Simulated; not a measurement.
# Rb2CrCl4, PBE: a self-consistent calculation at fixed positions

Program: an electronic-structure code (development build), plane waves with its own PAW datasets. The cell is a slab in vacuum. It was generated, and needn't be a real material.

## Input

Lengths are in Å, energies in eV and positions fractional. Keys for the starting density, mixing and convergence are left out.

```yaml
crystal:
  lattice:
    - [5.30787, 0.0, 0.0]
    - [2.783364, 8.16218, 0.0]
    - [0.0, 0.0, 15.650409]
  atoms:
    - { symbol: Rb, position: [0.270098, 0.424809, 0.284263] }
    - { symbol: Rb, position: [0.615438, 0.778157, 0.01647] }
    - { symbol: Cr, position: [0.928246, 0.09397, 0.160293] }
    - { symbol: Cl, position: [0.175342, 0.708769, 0.054321] }
    - { symbol: Cl, position: [0.554315, 0.798851, 0.188987] }
    - { symbol: Cl, position: [0.752597, 0.484074, 0.260544] }
    - { symbol: Cl, position: [0.33005, 0.34928, 0.110229] }
kpoints:
  mp_grid: { grid: [4, 3, 1], shift: [0.5, 0.0, 0.0] }
magnetization:
  spin_polarized: false
scf:
  occupations: { method: fermi_dirac }
  lower_state_search: "off"
hamiltonian:
  pseudopotentials: { kind: paw }
  xc: pbe
basis:
  ecutwfc: 420
```

## Result

- Free energy: -14229.6634 eV per cell, -2032.8091 eV per atom (its zero depends on the PAW datasets)
- Energy extrapolated to zero smearing: -14229.3730 eV per cell
- Valence electrons: 60
- k-points at the start of the run: 6
- Spin: not polarised

Electrons near each atom are the smooth valence density's integral over a sphere (radii in Å: Rb 1.40, Cr 1.40, Cl 1.28). The spheres may overlap, only waves up to 11 Å⁻¹ are summed, and the values aren't ionic charges.

| Atom | Electrons |
|---|---|
| Rb 1 | 7.57 |
| Rb 2 | 7.57 |
| Cr 3 | 12.38 |
| Cl 4 | 6.20 |
| Cl 5 | 6.11 |
| Cl 6 | 6.21 |
| Cl 7 | 6.10 |

Long-wave Fourier components of the smooth valence density, as its integral over the cell times exp(-iG·r), in electrons:

| h k l | d, Å | Re | Im |
|---|---|---|---|
| 0 0 1 | 15.650 | 28.0 | -40.9 |
| 0 1 0 | 8.162 | -5.01 | 3.62 |
| 0 0 2 | 7.825 | -9.79 | -24.1 |
| 0 1 1 | 7.237 | 0.33 | 13.6 |
| 0 1 -1 | 7.237 | 9.79 | 3.44 |
| 0 1 2 | 5.649 | 4.83 | 2.99 |
| 0 1 -2 | 5.649 | 5.71 | 22.1 |
| 0 0 3 | 5.217 | -5.06 | -0.06 |
| 1 1 0 | 5.071 | 3.01 | -0.77 |
| 1 0 0 | 5.024 | -0.64 | 0.46 |
| 1 1 1 | 4.824 | 1.23 | -4.04 |
| 1 1 -1 | 4.824 | 3.46 | 4.24 |
| 1 0 1 | 4.783 | 0.37 | -1.74 |
| 1 0 -1 | 4.783 | -1.69 | 1.87 |

This state isn't known to be the ground state.
